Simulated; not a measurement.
# Sc2Si2Ho2, r2SCAN +U: a self-consistent calculation at fixed positions

Program: an electronic-structure code (development build), plane waves with its own PAW datasets. The cell is a known structure type with other elements put in, at an estimated volume. It was generated, and needn't be a real material.

## Input

Lengths are in Å, energies in eV and positions fractional. Keys for the starting density, mixing and convergence are left out.

```yaml
crystal:
  lattice:
    - [0.0, 4.2269872, 0.0]
    - [4.2269872, 0.0, 0.0]
    - [2.1134936, 2.1134936, -7.72878076]
  atoms:
    - { symbol: Sc, position: [0.5, 0.0, 0.0], spin: 0.0 }
    - { symbol: Sc, position: [0.0, 0.5, 0.0], spin: 0.0 }
    - { symbol: Si, position: [0.12, 0.12, 0.76], spin: 0.0 }
    - { symbol: Si, position: [0.88, 0.88, 0.24], spin: 0.0 }
    - { symbol: Ho, position: [0.3249, 0.3249, 0.3502], spin: 4.0 }
    - { symbol: Ho, position: [0.6751, 0.6751, 0.6498], spin: 4.0 }
kpoints:
  mp_grid: { grid: [5, 5, 3], shift: [0.5, 0.5, 0.0] }
magnetization:
  spin_polarized: true
scf:
  occupations: { method: fermi_dirac }
hamiltonian:
  pseudopotentials: { kind: paw }
  xc: r2scan
  hubbard:
    projectors: all-electron-ortho-atomic
    sites: [{ species: Ho, l: f, u_eff: 2.77 }]
basis:
  ecutwfc: 500
```

## Result

- Free energy: -28227.3626 eV per cell, -4704.5604 eV per atom (its zero depends on the PAW datasets)
- Energy extrapolated to zero smearing: -28227.3128 eV per cell
- Valence electrons: 72
- k-points at the start of the run: 38 (the crystal's symmetry wasn't imposed)
- Spin: collinear
- Total spin moment of the cell: about 9.7 μB

Electrons near each atom are the smooth valence density's integral over a sphere (radii in Å: Sc 1.40, Si 1.40, Ho 1.40). The spheres may overlap, only waves up to 11 Å⁻¹ are summed, and the values aren't ionic charges. The spin moments are the program's own, from other spheres that don't overlap.

| Atom | Electrons | Spin moment, μB |
|---|---|---|
| Sc 1 | 9.60 | 0.17 |
| Sc 2 | 9.60 | 0.16 |
| Si 3 | 3.38 | -0.07 |
| Si 4 | 3.38 | -0.07 |
| Ho 5 | 18.68 | 4.27 |
| Ho 6 | 18.68 | 4.27 |

Long-wave Fourier components of the smooth valence density, as its integral over the cell times exp(-iG·r), in electrons:

| h k l | d, Å | Re | Im |
|---|---|---|---|
| 0 0 1 | 7.729 | -2.39 | 0.00 |
| 0 1 0 | 4.077 | -11.5 | 0.00 |
| 0 1 1 | 4.077 | -11.5 | 0.00 |
| 1 0 0 | 4.077 | -11.5 | 0.00 |
| 1 0 1 | 4.077 | -11.5 | 0.00 |
| 0 0 2 | 3.864 | 1.74 | 0.00 |
| 0 1 2 | 3.268 | 26.0 | 0.00 |
| 0 1 -1 | 3.268 | 26.0 | 0.00 |
| 1 0 2 | 3.268 | 26.0 | 0.00 |
| 1 0 -1 | 3.268 | 26.0 | 0.00 |
| 1 1 1 | 2.989 | 16.4 | 0.00 |
| 1 -1 0 | 2.989 | 16.4 | 0.00 |
| 1 1 0 | 2.788 | -26.5 | 0.00 |
| 1 1 2 | 2.788 | -26.5 | 0.00 |

This state isn't known to be the ground state. An open f shell has many self-consistent states, and a run often ends in a higher one.
